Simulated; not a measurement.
# Rb2Br6Mn2, a composed functional: a self-consistent calculation at fixed positions

Program: an electronic-structure code (development build), plane waves with its own PAW datasets. The cell matches entry 1532234 of the Crystallography Open Database, at 1.022 times its volume per atom.

## Input

Lengths are in Å, energies in eV and positions fractional. Keys for the starting density, mixing and convergence are left out.

```yaml
crystal:
  lattice:
    - [7.5154699, 0.0, 0.0]
    - [-3.75773495, 6.50858628, 0.0]
    - [0.0, 0.0, 6.58988469]
  atoms:
    - { symbol: Rb, position: [0.3333, 0.6667, 0.75] }
    - { symbol: Rb, position: [0.6666, 0.3333, 0.25] }
    - { symbol: Br, position: [0.16, 0.32, 0.25] }
    - { symbol: Br, position: [0.84, 0.16, 0.75] }
    - { symbol: Br, position: [0.68, 0.84, 0.25] }
    - { symbol: Br, position: [0.84, 0.68, 0.75] }
    - { symbol: Br, position: [0.16, 0.84, 0.25] }
    - { symbol: Br, position: [0.32, 0.16, 0.75] }
    - { symbol: Mn, position: [0.0, 0.0, 0.0] }
    - { symbol: Mn, position: [0.0, 0.0, 0.5] }
kpoints:
  mp_grid: { grid: [3, 3, 3], shift: [0.0, 0.0, 0.5] }
magnetization:
  spin_polarized: false
scf:
  occupations: { method: fermi_dirac }
  lower_state_search: "off"
hamiltonian:
  pseudopotentials: { kind: paw }
  xc: { exchange: { rpw86: 0.43, pbe: 0.57 }, correlation: lyp }
basis:
  ecutwfc: 420
```

## Result

- Free energy: -31181.0363 eV per cell, -3118.1036 eV per atom (its zero depends on the PAW datasets)
- Energy extrapolated to zero smearing: -31180.8477 eV per cell
- Valence electrons: 90
- k-points at the start of the run: 8
- Spin: not polarised

Electrons near each atom are the smooth valence density's integral over a sphere (radii in Å: Rb 1.40, Br 1.40, Mn 1.40). The spheres may overlap, only waves up to 11 Å⁻¹ are summed, and the values aren't ionic charges.

| Atom | Electrons |
|---|---|
| Rb 1 | 7.40 |
| Rb 2 | 7.40 |
| Br 3 | 6.07 |
| Br 4 | 6.07 |
| Br 5 | 6.07 |
| Br 6 | 6.07 |
| Br 7 | 6.07 |
| Br 8 | 6.07 |
| Mn 9 | 14.10 |
| Mn 10 | 14.10 |

Long-wave Fourier components of the smooth valence density, as its integral over the cell times exp(-iG·r), in electrons:

| h k l | d, Å | Re | Im |
|---|---|---|---|
| 1 0 0 | 6.509 | 27.6 | 0.00 |
| 1 -1 0 | 6.509 | 27.6 | 0.00 |
| 0 1 0 | 6.509 | 27.6 | 0.00 |
| 1 0 1 | 4.631 | 3.00 | 0.00 |
| 1 0 -1 | 4.631 | -3.00 | 0.00 |
| 1 -1 1 | 4.631 | -3.00 | 0.00 |
| 1 -1 -1 | 4.631 | 3.00 | 0.00 |
| 0 1 1 | 4.631 | -3.00 | 0.00 |
| 0 1 -1 | 4.631 | 3.00 | 0.00 |
| 2 -1 0 | 3.758 | 25.7 | 0.01 |
| 1 1 0 | 3.758 | 25.7 | 0.00 |
| 1 -2 0 | 3.758 | 25.7 | 0.00 |
| 0 0 2 | 3.295 | -7.74 | 0.00 |
| 2 0 0 | 3.254 | 7.36 | 0.00 |

This state isn't known to be the ground state.
